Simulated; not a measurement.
# CNH3, r2SCAN: a self-consistent calculation at fixed positions

Program: an electronic-structure code (development build), plane waves with its own PAW datasets. The system is an isolated atom, molecule or cluster in a periodic box.

## Input

Lengths are in Å, energies in eV and positions fractional. Keys for the starting density, mixing and convergence are left out.

```yaml
crystal:
  lattice:
    - [11.632066, 0.0, 0.0]
    - [0.0, 10.518888, 0.0]
    - [0.0, 0.0, 8.998365]
  atoms:
    - { symbol: C, position: [0.460018199, 0.484295994, 0.496654611] }
    - { symbol: "N", position: [0.545347754, 0.411824324, 0.481413442] }
    - { symbol: H, position: [0.474294945, 0.588175676, 0.518586558] }
    - { symbol: H, position: [0.372413104, 0.456527196, 0.481636554] }
    - { symbol: H, position: [0.627586896, 0.44030217, 0.499292397] }
kpoints:
  mp_grid: { grid: [1, 1, 1], shift: [0.0, 0.0, 0.0] }
magnetization:
  spin_polarized: false
scf:
  occupations: { method: fermi_dirac }
  lower_state_search: "off"
hamiltonian:
  pseudopotentials: { kind: paw }
  xc: r2scan
basis:
  ecutwfc: 500
```

## Result

- Free energy: -683.6860 eV per cell, -136.7372 eV per atom (its zero depends on the PAW datasets)
- Energy extrapolated to zero smearing: -683.6860 eV per cell
- Valence electrons: 12
- k-points at the start of the run: 1
- Spin: not polarised

Electrons near each atom are the smooth valence density's integral over a sphere (radii in Å: C 1.06, N 1.02, H 0.66). The spheres may overlap, only waves up to 11 Å⁻¹ are summed, and the values aren't ionic charges.

| Atom | Electrons |
|---|---|
| C 1 | 4.79 |
| N 2 | 5.42 |
| H 3 | 0.85 |
| H 4 | 0.91 |
| H 5 | 0.96 |

Long-wave Fourier components of the smooth valence density, as its integral over the cell times exp(-iG·r), in electrons:

| h k l | d, Å | Re | Im |
|---|---|---|---|
| 1 0 0 | 11.632 | -10.8 | 0.27 |
| 0 1 0 | 10.519 | -10.4 | -3.17 |
| 0 0 1 | 8.998 | -11.3 | -0.69 |
| 1 1 0 | 7.802 | 10.1 | 2.76 |
| 1 -1 0 | 7.802 | 8.60 | -2.87 |
| 1 0 1 | 7.117 | 10.3 | 0.35 |
| 1 0 -1 | 7.117 | 10.1 | -0.87 |
| 0 1 1 | 6.838 | 9.43 | 3.55 |
| 0 1 -1 | 6.838 | 10.3 | 2.41 |
| 1 1 1 | 5.895 | -9.26 | -3.16 |
| 1 1 -1 | 5.895 | -9.88 | -2.03 |
| 1 -1 1 | 5.895 | -8.55 | 2.26 |
| 1 -1 -1 | 5.895 | -7.66 | 3.15 |
| 2 0 0 | 5.816 | 7.80 | -0.54 |

This state isn't known to be the ground state.
